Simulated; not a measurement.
# Si2Ir2La, a composed functional: a self-consistent calculation at fixed positions

Program: an electronic-structure code (development build), plane waves with its own PAW datasets. The cell is a known structure type with other elements put in, at an estimated volume. It was generated, and needn't be a real material.

## Input

Lengths are in Å, energies in eV and positions fractional. Keys for the starting density, mixing and convergence are left out.

```yaml
crystal:
  lattice:
    - [0.0, 4.182256, 0.0]
    - [4.182256, 0.0, 0.0]
    - [2.091128, 2.091128, -5.084574]
  atoms:
    - { symbol: Si, position: [0.375, 0.375, 0.25] }
    - { symbol: Si, position: [0.625, 0.625, 0.75] }
    - { symbol: Ir, position: [0.75, 0.25, 0.5] }
    - { symbol: Ir, position: [0.25, 0.75, 0.5] }
    - { symbol: La, position: [0.0, 0.0, 0.0] }
kpoints:
  mp_grid: { grid: [5, 5, 4], shift: [0.0, 0.0, 0.0] }
magnetization:
  spin_polarized: false
scf:
  occupations: { method: fermi_dirac, width: 0.0114 }
  lower_state_search: "off"
hamiltonian:
  pseudopotentials: { kind: paw }
  xc:
    exchange: { pbe: { weight: 1.0, kappa: 0.525, mu: 0.1447 } }
    correlation: pbesol
basis:
  ecutwfc: 420
```

## Result

- Free energy: -31086.7809 eV per cell, -6217.3562 eV per atom (its zero depends on the PAW datasets)
- Energy extrapolated to zero smearing: -31086.7805 eV per cell
- Valence electrons: 53
- k-points at the start of the run: 33
- Spin: not polarised

Electrons near each atom are the smooth valence density's integral over a sphere (radii in Å: Si 1.40, Ir 1.40, La 1.40). The spheres may overlap, only waves up to 11 Å⁻¹ are summed, and the values aren't ionic charges.

| Atom | Electrons |
|---|---|
| Si 1 | 3.84 |
| Si 2 | 3.84 |
| Ir 3 | 16.14 |
| Ir 4 | 16.14 |
| La 5 | 8.26 |

Long-wave Fourier components of the smooth valence density, as its integral over the cell times exp(-iG·r), in electrons:

| h k l | d, Å | Re | Im |
|---|---|---|---|
| 0 0 1 | 5.085 | -20.5 | 0.00 |
| 0 1 0 | 3.868 | 3.15 | 0.00 |
| 0 1 1 | 3.868 | 3.14 | 0.00 |
| 1 0 0 | 3.868 | 3.15 | 0.00 |
| 1 0 1 | 3.868 | 3.14 | 0.00 |
| 1 1 1 | 2.957 | -13.7 | 0.00 |
| 1 -1 0 | 2.957 | -13.7 | 0.00 |
| 0 1 2 | 2.633 | 4.06 | 0.00 |
| 0 1 -1 | 2.633 | 4.06 | 0.00 |
| 1 0 2 | 2.633 | 4.06 | 0.00 |
| 1 0 -1 | 2.633 | 4.06 | 0.00 |
| 1 1 0 | 2.556 | 19.4 | 0.00 |
| 1 1 2 | 2.556 | 19.4 | 0.00 |
| 1 -1 1 | 2.556 | 19.4 | 0.00 |

This state isn't known to be the ground state.
